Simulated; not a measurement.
# K2Au8Sn4, PBE: a self-consistent calculation at fixed positions

Program: an electronic-structure code (development build), plane waves with its own PAW datasets. The cell is a slab in vacuum. It was generated, and needn't be a real material.

## Input

Lengths are in Å, energies in eV and positions fractional. Keys for the starting density, mixing and convergence are left out.

```yaml
crystal:
  lattice:
    - [7.531103, 0.0, 0.0]
    - [-2.661542, -7.229512, 0.0]
    - [0.0, 0.0, 17.897521]
  atoms:
    - { symbol: K, position: [0.762153, 0.282548, 0.178169] }
    - { symbol: K, position: [0.497687, 0.501073, 0.012378] }
    - { symbol: Au, position: [0.374218, 0.016129, 0.246312] }
    - { symbol: Au, position: [0.985888, 0.727578, 0.211054] }
    - { symbol: Au, position: [0.207472, 0.508323, 0.161569] }
    - { symbol: Au, position: [0.422589, 0.859177, 0.089736] }
    - { symbol: Au, position: [0.737045, 0.54094, 0.322954] }
    - { symbol: Au, position: [0.353759, 0.355249, 0.255887] }
    - { symbol: Au, position: [0.792358, 0.868877, 0.093675] }
    - { symbol: Au, position: [0.046587, 0.293529, 0.037708] }
    - { symbol: Sn, position: [0.086659, 0.666005, 0.040915] }
    - { symbol: Sn, position: [0.615376, 0.747391, 0.2108] }
    - { symbol: Sn, position: [0.159723, 0.075256, 0.140916] }
    - { symbol: Sn, position: [0.153387, 0.577614, 0.319847] }
kpoints:
  mp_grid: { grid: [3, 3, 1], shift: [0.0, 0.5, 0.0] }
magnetization:
  spin_polarized: false
scf:
  occupations: { method: fermi_dirac }
  lower_state_search: "off"
hamiltonian:
  pseudopotentials: { kind: paw }
  xc: pbe
basis:
  ecutwfc: 420
```

## Result

- Free energy: -132365.3479 eV per cell, -9454.6677 eV per atom (its zero depends on the PAW datasets)
- Energy extrapolated to zero smearing: -132365.2312 eV per cell
- Valence electrons: 226
- k-points at the start of the run: 5
- Spin: not polarised

Electrons near each atom are the smooth valence density's integral over a sphere (radii in Å: K 1.40, Au 1.40, Sn 1.40). The spheres may overlap, only waves up to 11 Å⁻¹ are summed, and the values aren't ionic charges.

| Atom | Electrons |
|---|---|
| K 1 | 7.87 |
| K 2 | 7.83 |
| Au 3 | 17.80 |
| Au 4 | 17.85 |
| Au 5 | 17.96 |
| Au 6 | 17.85 |
| Au 7 | 17.72 |
| Au 8 | 17.88 |
| Au 9 | 17.90 |
| Au 10 | 17.79 |
| Sn 11 | 12.22 |
| Sn 12 | 12.24 |
| Sn 13 | 12.22 |
| Sn 14 | 12.07 |

Long-wave Fourier components of the smooth valence density, as its integral over the cell times exp(-iG·r), in electrons:

| h k l | d, Å | Re | Im |
|---|---|---|---|
| 0 0 1 | 17.898 | 87.5 | -162 |
| 0 0 2 | 8.949 | -47.8 | -73.7 |
| 0 1 0 | 7.229 | -27.5 | 32.3 |
| 1 0 0 | 7.067 | 11.6 | -31.5 |
| 0 1 1 | 6.703 | 34.8 | 32.0 |
| 0 1 -1 | 6.703 | -14.6 | -6.34 |
| 1 0 1 | 6.573 | -7.17 | -16.6 |
| 1 0 -1 | 6.573 | 39.1 | -16.7 |
| 1 -1 0 | 6.246 | 2.60 | 3.26 |
| 0 0 3 | 5.966 | -1.72 | 1.09 |
| 1 -1 1 | 5.897 | -11.4 | 26.0 |
| 1 -1 -1 | 5.897 | 11.7 | 32.8 |
| 0 1 2 | 5.624 | 27.8 | -34.7 |
| 0 1 -2 | 5.624 | -5.96 | 22.6 |

This state isn't known to be the ground state.
